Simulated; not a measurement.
# Sr2CuS3, r2SCAN: a self-consistent calculation at fixed positions

Program: an electronic-structure code (development build), plane waves with its own PAW datasets. The cell is a known structure type with other elements put in, at an estimated volume. It was generated, and needn't be a real material.

## Input

Lengths are in Å, energies in eV and positions fractional. Keys for the starting density, mixing and convergence are left out.

```yaml
crystal:
  lattice:
    - [0.0, 0.0, 3.90851176]
    - [0.0, -4.38740326, 0.0]
    - [7.11494982, 2.19370113, -1.95425588]
  atoms:
    - { symbol: Sr, position: [0.3524, 0.8524, 0.7048] }
    - { symbol: Sr, position: [0.6476, 0.1476, 0.2952] }
    - { symbol: Cu, position: [0.0, 0.5, 0.0] }
    - { symbol: S, position: [0.154, 0.654, 0.308] }
    - { symbol: S, position: [0.846, 0.346, 0.692] }
    - { symbol: S, position: [0.0, 0.0, 0.0] }
kpoints:
  mp_grid: { grid: [5, 4, 3], shift: [0.0, 0.0, 0.0] }
magnetization:
  spin_polarized: false
scf:
  occupations: { method: tetrahedron }
  lower_state_search: "off"
hamiltonian:
  pseudopotentials: { kind: paw }
  xc: r2scan
basis:
  ecutwfc: 500
```

## Result

- Free energy: -16468.1131 eV per cell, -2744.6855 eV per atom (its zero depends on the PAW datasets)
- Valence electrons: 57
- k-points at the start of the run: 31
- Spin: not polarised

Electrons near each atom are the smooth valence density's integral over a sphere (radii in Å: Sr 1.40, Cu 1.40, S 1.32). The spheres may overlap, only waves up to 11 Å⁻¹ are summed, and the values aren't ionic charges.

| Atom | Electrons |
|---|---|
| Sr 1 | 8.14 |
| Sr 2 | 8.14 |
| Cu 3 | 19.11 |
| S 4 | 5.52 |
| S 5 | 5.52 |
| S 6 | 5.66 |

Long-wave Fourier components of the smooth valence density, as its integral over the cell times exp(-iG·r), in electrons:

| h k l | d, Å | Re | Im |
|---|---|---|---|
| 0 0 1 | 7.115 | 14.7 | 0.00 |
| 0 1 0 | 4.193 | -9.15 | 0.00 |
| 0 1 -1 | 4.193 | -9.15 | 0.00 |
| 1 0 0 | 3.769 | 16.7 | 0.00 |
| 1 0 -1 | 3.769 | 16.7 | 0.00 |
| 0 0 2 | 3.558 | 4.30 | 0.00 |
| 0 1 1 | 3.221 | -15.4 | 0.00 |
| 0 1 -2 | 3.221 | -15.4 | 0.00 |
| 1 0 1 | 3.016 | 20.7 | 0.00 |
| 1 0 -2 | 3.016 | 20.7 | 0.00 |
| 1 1 -1 | 2.918 | -25.9 | 0.00 |
| 1 -1 0 | 2.918 | -25.9 | 0.00 |
| 1 1 0 | 2.700 | -7.77 | 0.00 |
| 1 1 -2 | 2.700 | -7.77 | 0.00 |

This state isn't known to be the ground state.
